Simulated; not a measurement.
# Ba3V2O8, r2SCAN: a self-consistent calculation at fixed positions

Program: an electronic-structure code (development build), plane waves with its own PAW datasets. The cell matches entry 9008192 of the Crystallography Open Database, at 0.987 times its volume per atom.

## Input

Lengths are in Å, energies in eV and positions fractional. Keys for the starting density, mixing and convergence are left out.

```yaml
crystal:
  lattice:
    - [2.109359, -2.250958, -4.837747]
    - [0.0, 3.08483, -4.837747]
    - [5.693973, 2.250958, 4.837747]
  atoms:
    - { symbol: Ba, position: [0.0, 0.0, 0.0] }
    - { symbol: Ba, position: [0.20525, 0.20525, 0.61575] }
    - { symbol: Ba, position: [0.79475, 0.79475, 0.38425] }
    - { symbol: V, position: [0.40758, 0.40758, 0.22274] }
    - { symbol: V, position: [0.59242, 0.59242, 0.77726] }
    - { symbol: O, position: [0.3278, 0.3278, 0.9834] }
    - { symbol: O, position: [0.6722, 0.6722, 0.0166] }
    - { symbol: O, position: [0.2735, 0.2735, 0.3036] }
    - { symbol: O, position: [0.7566, 0.2735, 0.3036] }
    - { symbol: O, position: [0.2735, 0.7566, 0.3036] }
    - { symbol: O, position: [0.7265, 0.7265, 0.6964] }
    - { symbol: O, position: [0.7265, 0.2434, 0.6964] }
    - { symbol: O, position: [0.2434, 0.7265, 0.6964] }
kpoints:
  mp_grid: { grid: [4, 4, 3], shift: [0.0, 0.0, 0.0] }
magnetization:
  spin_polarized: false
scf:
  occupations: { method: tetrahedron }
  lower_state_search: "off"
hamiltonian:
  pseudopotentials: { kind: paw }
  xc: r2scan
basis:
  ecutwfc: 500
```

## Result

- Free energy: -28296.2130 eV per cell, -2176.6318 eV per atom (its zero depends on the PAW datasets)
- Valence electrons: 104
- k-points at the start of the run: 17
- Spin: not polarised

Electrons near each atom are the smooth valence density's integral over a sphere (radii in Å: Ba 1.40, V 1.40, O 0.95). The spheres may overlap, only waves up to 11 Å⁻¹ are summed, and the values aren't ionic charges.

| Atom | Electrons |
|---|---|
| Ba 1 | 7.35 |
| Ba 2 | 7.37 |
| Ba 3 | 7.37 |
| V 4 | 15.09 |
| V 5 | 15.09 |
| O 6 | 5.73 |
| O 7 | 5.73 |
| O 8 | 5.76 |
| O 9 | 5.76 |
| O 10 | 5.76 |
| O 11 | 5.76 |
| O 12 | 5.76 |
| O 13 | 5.76 |

Long-wave Fourier components of the smooth valence density, as its integral over the cell times exp(-iG·r), in electrons:

| h k l | d, Å | Re | Im |
|---|---|---|---|
| 0 0 1 | 7.065 | 0.11 | 0.00 |
| 1 0 0 | 4.838 | -15.7 | 0.00 |
| 1 1 -1 | 4.838 | -15.7 | 0.00 |
| 0 1 0 | 4.838 | -15.7 | 0.00 |
| 1 1 0 | 4.499 | 8.91 | 0.00 |
| 0 1 -1 | 4.499 | 8.91 | 0.00 |
| 1 0 -1 | 4.499 | 8.91 | 0.00 |
| 1 0 1 | 3.625 | -16.1 | 0.00 |
| 0 1 1 | 3.625 | -16.1 | 0.00 |
| 1 1 -2 | 3.625 | -16.1 | 0.00 |
| 0 0 2 | 3.533 | -25.1 | 0.00 |
| 0 1 -2 | 3.225 | 18.1 | 0.00 |
| 1 1 1 | 3.225 | 18.1 | 0.00 |
| 1 0 -2 | 3.225 | 18.1 | 0.00 |

This state isn't known to be the ground state.
